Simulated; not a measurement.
# Ca2H2Yb2, PBE: a self-consistent calculation at fixed positions

Program: an electronic-structure code (development build), plane waves with its own PAW datasets. The cell is a known structure type with other elements put in, at an estimated volume. It was generated, and needn't be a real material.

## Input

Lengths are in Å, energies in eV and positions fractional. Keys for the starting density, mixing and convergence are left out.

```yaml
crystal:
  lattice:
    - [3.76883492, 0.0, 0.0]
    - [0.0, 3.76883492, 0.0]
    - [0.0, 0.0, 6.71461345]
  atoms:
    - { symbol: Ca, position: [0.0, 0.5, 0.146] }
    - { symbol: Ca, position: [0.5, 0.0, 0.854] }
    - { symbol: H, position: [0.0, 0.0, 0.0] }
    - { symbol: H, position: [0.5, 0.5, 0.0] }
    - { symbol: Yb, position: [0.0, 0.5, 0.695] }
    - { symbol: Yb, position: [0.5, 0.0, 0.305] }
kpoints:
  mp_grid: { grid: [5, 5, 3], shift: [0.0, 0.0, 0.5] }
magnetization:
  spin_polarized: false
scf:
  occupations: { method: fermi_dirac }
hamiltonian:
  pseudopotentials: { kind: paw }
  xc: pbe
basis:
  ecutwfc: 420
```

## Result

- Free energy: -31251.9616 eV per cell, -5208.6603 eV per atom (its zero depends on the PAW datasets)
- Energy extrapolated to zero smearing: -31251.8912 eV per cell
- Valence electrons: 70
- k-points at the start of the run: 12
- Spin: not polarised

Electrons near each atom are the smooth valence density's integral over a sphere (radii in Å: Ca 1.40, H 0.66, Yb 1.40). The spheres may overlap, only waves up to 11 Å⁻¹ are summed, and the values aren't ionic charges.

| Atom | Electrons |
|---|---|
| Ca 1 | 9.00 |
| Ca 2 | 9.00 |
| H 3 | 0.69 |
| H 4 | 0.69 |
| Yb 5 | 22.26 |
| Yb 6 | 22.26 |

Long-wave Fourier components of the smooth valence density, as its integral over the cell times exp(-iG·r), in electrons:

| h k l | d, Å | Re | Im |
|---|---|---|---|
| 0 0 1 | 6.715 | -2.45 | 0.00 |
| 0 0 2 | 3.357 | -28.6 | 0.00 |
| 0 1 1 | 3.287 | 0.00 | -22.9 |
| 0 1 -1 | 3.287 | 0.00 | 22.9 |
| 1 0 1 | 3.287 | 0.00 | 22.9 |
| 1 0 -1 | 3.287 | 0.00 | -22.9 |
| 1 1 0 | 2.665 | -39.2 | 0.00 |
| 1 -1 0 | 2.665 | -39.2 | 0.00 |
| 0 1 2 | 2.507 | 0.00 | 27.7 |
| 0 1 -2 | 2.507 | 0.00 | -27.7 |
| 1 0 2 | 2.507 | 0.00 | -27.7 |
| 1 0 -2 | 2.507 | 0.00 | 27.7 |
| 1 1 1 | 2.477 | 5.21 | 0.00 |
| 1 1 -1 | 2.477 | 5.21 | 0.00 |

This state isn't known to be the ground state.
